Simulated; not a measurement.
# Cu4Sn4Er3, a composed functional: a self-consistent calculation at fixed positions

Program: an electronic-structure code (development build), plane waves with its own PAW datasets. The cell is a known structure type with other elements put in, at an estimated volume. It was generated, and needn't be a real material.

## Input

Lengths are in Å, energies in eV and positions fractional. Keys for the starting density, mixing and convergence are left out.

```yaml
crystal:
  lattice:
    - [0.0, 0.0, 4.319656]
    - [0.0, -6.871045, 0.0]
    - [7.172206, 3.435523, -2.159828]
  atoms:
    - { symbol: Cu, position: [0.3282, 0.1402, 0.6564] }
    - { symbol: Cu, position: [0.6718, 0.8598, 0.3436] }
    - { symbol: Cu, position: [0.3282, 0.5162, 0.6564] }
    - { symbol: Cu, position: [0.6718, 0.4838, 0.3436] }
    - { symbol: Sn, position: [0.5, 0.809, 0.0] }
    - { symbol: Sn, position: [0.5, 0.191, 0.0] }
    - { symbol: Sn, position: [0.212, 0.712, 0.424] }
    - { symbol: Sn, position: [0.788, 0.288, 0.576] }
    - { symbol: Er, position: [0.0, 0.5, 0.0] }
    - { symbol: Er, position: [0.133, 0.133, 0.266] }
    - { symbol: Er, position: [0.867, 0.867, 0.734] }
kpoints:
  mp_grid: { grid: [4, 3, 3], shift: [0.5, 0.0, 0.5] }
magnetization:
  spin_polarized: false
scf:
  occupations: { method: methfessel_paxton, width: 0.2609 }
  lower_state_search: "off"
hamiltonian:
  pseudopotentials: { kind: paw }
  xc: { exchange: pbe, correlation: pbe }
basis:
  ecutwfc: 420
```

## Result

- Free energy: -86859.0779 eV per cell, -7896.2798 eV per atom (its zero depends on the PAW datasets)
- Energy extrapolated to zero smearing: -86858.9472 eV per cell
- Valence electrons: 198
- k-points at the start of the run: 12
- Spin: not polarised

Electrons near each atom are the smooth valence density's integral over a sphere (radii in Å: Cu 1.40, Sn 1.40, Er 1.40). The spheres may overlap, only waves up to 11 Å⁻¹ are summed, and the values aren't ionic charges.

| Atom | Electrons |
|---|---|
| Cu 1 | 18.70 |
| Cu 2 | 18.70 |
| Cu 3 | 18.70 |
| Cu 4 | 18.70 |
| Sn 5 | 12.60 |
| Sn 6 | 12.60 |
| Sn 7 | 12.57 |
| Sn 8 | 12.57 |
| Er 9 | 20.05 |
| Er 10 | 20.06 |
| Er 11 | 20.06 |

Long-wave Fourier components of the smooth valence density, as its integral over the cell times exp(-iG·r), in electrons:

| h k l | d, Å | Re | Im |
|---|---|---|---|
| 0 0 1 | 7.172 | -21.1 | 0.00 |
| 0 1 0 | 6.197 | -2.97 | 0.00 |
| 0 1 -1 | 6.197 | -2.97 | 0.00 |
| 1 0 0 | 4.136 | -6.22 | 0.00 |
| 1 0 -1 | 4.136 | -6.22 | 0.00 |
| 0 1 1 | 3.925 | 0.70 | 0.00 |
| 0 1 -2 | 3.925 | 0.70 | 0.00 |
| 1 1 -1 | 3.657 | 14.3 | 0.00 |
| 1 -1 0 | 3.657 | 14.3 | 0.00 |
| 0 0 2 | 3.586 | -9.90 | 0.00 |
| 0 2 -1 | 3.436 | 8.16 | 0.00 |
| 1 1 0 | 3.258 | -21.9 | 0.00 |
| 1 1 -2 | 3.258 | -21.9 | 0.00 |
| 1 -1 1 | 3.258 | -21.9 | 0.00 |

This state isn't known to be the ground state.
